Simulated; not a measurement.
# Fe2O2Br2, a composed functional: a self-consistent calculation at fixed positions

Program: an electronic-structure code (development build), plane waves with its own PAW datasets. The cell is a known structure type with other elements put in, then strained and with its atoms displaced. It was generated, and needn't be a real material.

## Input

Lengths are in Å, energies in eV and positions fractional. Keys for the starting density, mixing and convergence are left out.

```yaml
crystal:
  lattice:
    - [3.888869, -0.003715, -0.001572]
    - [-0.003269, 3.427459, -0.012175]
    - [-0.003206, -0.028223, 7.899957]
  atoms:
    - { symbol: Fe, position: [0.000294, 0.486327, 0.091166], spin: 4.0 }
    - { symbol: Fe, position: [0.485772, 0.026023, 0.906268], spin: 4.0 }
    - { symbol: O, position: [0.9957, 0.994603, 0.913663] }
    - { symbol: O, position: [0.494795, 0.483114, 0.079701] }
    - { symbol: Br, position: [0.011766, 0.997165, 0.310627] }
    - { symbol: Br, position: [0.486346, 0.512549, 0.710018] }
kpoints:
  mp_grid: { grid: [5, 5, 3], shift: [0, 0, 0] }
magnetization:
  spin_polarized: true
scf:
  occupations: { method: fermi_dirac }
hamiltonian:
  pseudopotentials: { kind: paw }
  xc:
    exchange: pbe
    correlation: pbe
    exx: { coeff: 0.375, omega: 0.254 }
basis:
  ecutwfc: 420
```

## Result

- Free energy: -15665.6497 eV per cell, -2610.9416 eV per atom (its zero depends on the PAW datasets)
- Energy extrapolated to zero smearing: -15665.6497 eV per cell
- Valence electrons: 58
- k-points at the start of the run: 38
- Spin: collinear
- Total spin moment of the cell: about 10.0 μB

Electrons near each atom are the smooth valence density's integral over a sphere (radii in Å: Fe 1.40, O 0.95, Br 1.40). The spheres may overlap, only waves up to 11 Å⁻¹ are summed, and the values aren't ionic charges. The spin moments are the program's own, from other spheres that don't overlap.

| Atom | Electrons | Spin moment, μB |
|---|---|---|
| Fe 1 | 15.51 | 3.98 |
| Fe 2 | 15.78 | 3.94 |
| O 3 | 5.76 | 0.40 |
| O 4 | 5.78 | 0.39 |
| Br 5 | 6.21 | 0.20 |
| Br 6 | 6.33 | 0.19 |

Long-wave Fourier components of the smooth valence density, as its integral over the cell times exp(-iG·r), in electrons:

| h k l | d, Å | Re | Im |
|---|---|---|---|
| 0 0 1 | 7.900 | 31.1 | 0.65 |
| 0 0 2 | 3.950 | 8.30 | 1.30 |
| 1 0 0 | 3.889 | 0.03 | -1.83 |
| 1 0 -1 | 3.490 | -0.90 | 14.3 |
| 1 0 1 | 3.488 | 0.08 | -15.8 |
| 0 1 0 | 3.427 | -0.08 | -2.98 |
| 0 1 -1 | 3.152 | -0.64 | -13.8 |
| 0 1 1 | 3.136 | -0.64 | 8.29 |
| 1 0 -2 | 2.772 | -0.28 | 9.33 |
| 1 0 2 | 2.770 | 1.05 | -9.49 |
| 0 0 3 | 2.633 | -0.16 | -0.73 |
| 0 1 -2 | 2.598 | -0.60 | -29.3 |
| 0 1 2 | 2.580 | -0.01 | 26.5 |
| 1 -1 0 | 2.574 | -7.75 | -1.83 |

This state isn't known to be the ground state.
